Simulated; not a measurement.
# WSr2O6Cr, PBE +U: a self-consistent calculation at fixed positions

Program: an electronic-structure code (development build), plane waves with its own PAW datasets. The cell is a known structure type with other elements put in, at an estimated volume. It was generated, and needn't be a real material.

## Input

Lengths are in Å, energies in eV and positions fractional. Keys for the starting density, mixing and convergence are left out.

```yaml
crystal:
  lattice:
    - [0.0, 4.02293498, 4.02293498]
    - [4.02293498, 0.0, 4.02293498]
    - [4.02293498, 4.02293498, 0.0]
  atoms:
    - { symbol: W, position: [0.0, 0.0, 0.0] }
    - { symbol: Sr, position: [0.25, 0.25, 0.25] }
    - { symbol: Sr, position: [0.75, 0.75, 0.75] }
    - { symbol: O, position: [0.75, 0.25, 0.25] }
    - { symbol: O, position: [0.25, 0.75, 0.25] }
    - { symbol: O, position: [0.25, 0.75, 0.75] }
    - { symbol: O, position: [0.75, 0.25, 0.75] }
    - { symbol: O, position: [0.25, 0.25, 0.75] }
    - { symbol: O, position: [0.75, 0.75, 0.25] }
    - { symbol: Cr, position: [0.5, 0.5, 0.5] }
kpoints:
  mp_grid: { grid: [4, 4, 4], shift: [0.0, 0.0, 0.0] }
magnetization:
  spin_polarized: true
scf:
  occupations: { method: fermi_dirac }
hamiltonian:
  pseudopotentials: { kind: paw }
  xc: pbe
  hubbard:
    projectors: all-electron-ortho-atomic
    sites:
      - { species: Cr, l: d, u_eff: 5.32 }
      - { species: W, l: d, u_eff: 0.86 }
      - { species: O, l: p, u_eff: 1.79 }
    v: [{ species: [Cr, O], l: [d, p], v: 0.75, r_cut: 2.414 }]
basis:
  ecutwfc: 420
```

## Result

- Free energy: -24258.0168 eV per cell, -2425.8017 eV per atom (its zero depends on the PAW datasets)
- Energy extrapolated to zero smearing: -24257.9739 eV per cell
- Valence electrons: 84
- k-points at the start of the run: 8
- Spin: collinear
- Total spin moment of the cell: about 2.0 μB

Electrons near each atom are the smooth valence density's integral over a sphere (radii in Å: W 1.40, Sr 1.40, O 0.95, Cr 1.40). The spheres may overlap, only waves up to 11 Å⁻¹ are summed, and the values aren't ionic charges. The spin moments are the program's own, from other spheres that don't overlap.

| Atom | Electrons | Spin moment, μB |
|---|---|---|
| W 1 | 12.83 | -0.45 |
| Sr 2 | 7.99 | 0.00 |
| Sr 3 | 7.99 | 0.00 |
| O 4 | 5.74 | -0.01 |
| O 5 | 5.74 | -0.01 |
| O 6 | 5.74 | -0.01 |
| O 7 | 5.74 | -0.01 |
| O 8 | 5.74 | -0.01 |
| O 9 | 5.74 | -0.01 |
| Cr 10 | 13.78 | 2.41 |

Long-wave Fourier components of the smooth valence density, as its integral over the cell times exp(-iG·r), in electrons:

| h k l | d, Å | Re | Im |
|---|---|---|---|
| 0 0 1 | 4.645 | -1.24 | 0.00 |
| 0 1 0 | 4.645 | -1.24 | 0.00 |
| 1 0 0 | 4.645 | -1.24 | 0.00 |
| 1 1 1 | 4.645 | -1.24 | 0.00 |
| 0 1 1 | 4.023 | 18.1 | 0.00 |
| 1 0 1 | 4.023 | 18.1 | 0.00 |
| 1 1 0 | 4.023 | 18.1 | 0.00 |
| 0 1 -1 | 2.845 | 15.5 | 0.00 |
| 1 0 -1 | 2.845 | 15.5 | 0.00 |
| 1 1 2 | 2.845 | 15.5 | 0.00 |
| 1 -1 0 | 2.845 | 15.5 | 0.00 |
| 1 2 1 | 2.845 | 15.5 | 0.00 |
| 2 1 1 | 2.845 | 15.5 | 0.00 |
| 0 1 2 | 2.426 | -2.46 | 0.00 |

This state isn't known to be the ground state.
